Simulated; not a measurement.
# Ir2BaIn9, RPBE: a self-consistent calculation at fixed positions

Program: an electronic-structure code (development build), plane waves with its own PAW datasets. The cell is strained, with displaced atoms. It was generated, and needn't be a real material.

## Input

Lengths are in Å, energies in eV and positions fractional. Keys for the starting density, mixing and convergence are left out.

```yaml
crystal:
  lattice:
    - [4.515594, 7.823601, 0.000774]
    - [-4.520088, 7.826195, -0.000194]
    - [0.000467, 0.000161, 4.355915]
  atoms:
    - { symbol: Ir, position: [0.670921, 0.69569, 0.963847] }
    - { symbol: Ir, position: [0.336239, 0.331794, 0.019207] }
    - { symbol: Ba, position: [0.00461, 0.99409, 0.964353] }
    - { symbol: In, position: [0.417282, 0.763969, 0.483489] }
    - { symbol: In, position: [0.184687, 0.185742, 0.52002] }
    - { symbol: In, position: [0.737028, 0.433105, 0.472977] }
    - { symbol: In, position: [0.590817, 0.233724, 0.467424] }
    - { symbol: In, position: [0.792912, 0.772564, 0.492474] }
    - { symbol: In, position: [0.236525, 0.573695, 0.551717] }
    - { symbol: In, position: [0.007646, 0.494207, 0.003877] }
    - { symbol: In, position: [0.493014, 0.482679, 0.975772] }
    - { symbol: In, position: [0.512134, 0.997477, 0.988683] }
kpoints:
  mp_grid: { grid: [3, 3, 4], shift: [0.0, 0.0, 0.0] }
magnetization:
  spin_polarized: false
scf:
  occupations: { method: fermi_dirac }
  lower_state_search: "off"
hamiltonian:
  pseudopotentials: { kind: paw }
  xc: rpbe
basis:
  ecutwfc: 420
```

## Result

- Free energy: -80313.2557 eV per cell, -6692.7713 eV per atom (its zero depends on the PAW datasets)
- Energy extrapolated to zero smearing: -80313.1872 eV per cell
- Valence electrons: 161
- k-points at the start of the run: 19
- Spin: not polarised

Electrons near each atom are the smooth valence density's integral over a sphere (radii in Å: Ir 1.40, Ba 1.40, In 1.40). The spheres may overlap, only waves up to 11 Å⁻¹ are summed, and the values aren't ionic charges.

| Atom | Electrons |
|---|---|
| Ir 1 | 16.12 |
| Ir 2 | 16.10 |
| Ba 3 | 7.34 |
| In 4 | 11.46 |
| In 5 | 11.36 |
| In 6 | 11.51 |
| In 7 | 11.54 |
| In 8 | 11.52 |
| In 9 | 11.52 |
| In 10 | 11.55 |
| In 11 | 11.77 |
| In 12 | 11.70 |

Long-wave Fourier components of the smooth valence density, as its integral over the cell times exp(-iG·r), in electrons:

| h k l | d, Å | Re | Im |
|---|---|---|---|
| 0 1 0 | 7.827 | -29.3 | 1.20 |
| 1 1 0 | 7.825 | -20.6 | 1.29 |
| 1 0 0 | 7.823 | -31.4 | 0.99 |
| 1 2 0 | 4.519 | 10.7 | -12.6 |
| 1 -1 0 | 4.518 | 22.0 | 0.73 |
| 2 1 0 | 4.517 | 7.89 | -7.36 |
| 0 0 1 | 4.356 | 2.66 | 3.81 |
| 0 2 0 | 3.913 | -5.42 | 1.31 |
| 2 2 0 | 3.912 | 6.94 | 4.62 |
| 2 0 0 | 3.912 | -4.10 | -6.66 |
| 0 1 -1 | 3.806 | 0.27 | -0.66 |
| 1 0 1 | 3.806 | -4.15 | 0.03 |
| 1 1 1 | 3.806 | -18.5 | 6.36 |
| 0 1 1 | 3.806 | -9.99 | -2.03 |

This state isn't known to be the ground state.
